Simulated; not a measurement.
# WSb2, r2SCAN0: a self-consistent calculation at fixed positions

Program: an electronic-structure code (development build), plane waves with its own PAW datasets. The cell is a known structure type with other elements put in, at an estimated volume. It was generated, and needn't be a real material.

## Input

Lengths are in Å, energies in eV and positions fractional. Keys for the starting density, mixing and convergence are left out.

```yaml
crystal:
  lattice:
    - [3.54390739, 0.0, 0.0]
    - [-1.7719537, 3.06911563, 0.0]
    - [-1.7719537, 1.02303821, 6.46463076]
  atoms:
    - { symbol: W, position: [0.3333, 0.6667, 0.0], spin: 1.0 }
    - { symbol: Sb, position: [0.5763, 0.4237, 0.729] }
    - { symbol: Sb, position: [0.7547, 0.2453, 0.264] }
kpoints:
  mp_grid: { grid: [4, 4, 2], shift: [0, 0, 0] }
magnetization:
  spin_polarized: true
scf:
  occupations: { method: fermi_dirac }
hamiltonian:
  pseudopotentials: { kind: paw }
  xc: r2scan0
basis:
  ecutwfc: 500
```

## Result

The hybrid ran on the mesh above. Its free energy and density were then corrected to a 6×6×3 mesh, by adding the change that an r2SCAN run showed between the two meshes.

- Free energy: -23389.3374 eV per cell, -7796.4458 eV per atom (its zero depends on the PAW datasets)
- Valence electrons: 44
- k-points at the start of the run: 14
- Spin: collinear, with every site's spin moment under 0.01 μB

Electrons near each atom are the smooth valence density's integral over a sphere (radii in Å: W 1.40, Sb 1.40). The spheres may overlap, only waves up to 11 Å⁻¹ are summed, and the values aren't ionic charges.

| Atom | Electrons |
|---|---|
| W 1 | 12.54 |
| Sb 2 | 13.23 |
| Sb 3 | 13.26 |

Long-wave Fourier components of the smooth valence density, as its integral over the cell times exp(-iG·r), in electrons:

| h k l | d, Å | Re | Im |
|---|---|---|---|
| 0 0 1 | 6.465 | 9.13 | -0.06 |
| 0 0 2 | 3.232 | -10.4 | -0.83 |
| 0 1 0 | 3.031 | -11.4 | -6.62 |
| 1 0 0 | 3.031 | -11.4 | 6.62 |
| 1 -1 -1 | 3.031 | -11.4 | -6.61 |
| 0 1 1 | 2.926 | -7.23 | -0.39 |
| 1 0 -1 | 2.926 | -7.23 | 0.39 |
| 1 -1 0 | 2.926 | -7.23 | -0.38 |
| 0 1 -1 | 2.593 | 2.09 | 13.4 |
| 1 0 1 | 2.593 | 2.09 | -13.4 |
| 1 -1 -2 | 2.593 | 2.08 | 13.4 |
| 1 0 -2 | 2.407 | 3.71 | -16.6 |
| 0 1 2 | 2.407 | 3.71 | 16.6 |
| 1 -1 1 | 2.407 | 3.71 | 16.6 |

This state isn't known to be the ground state.
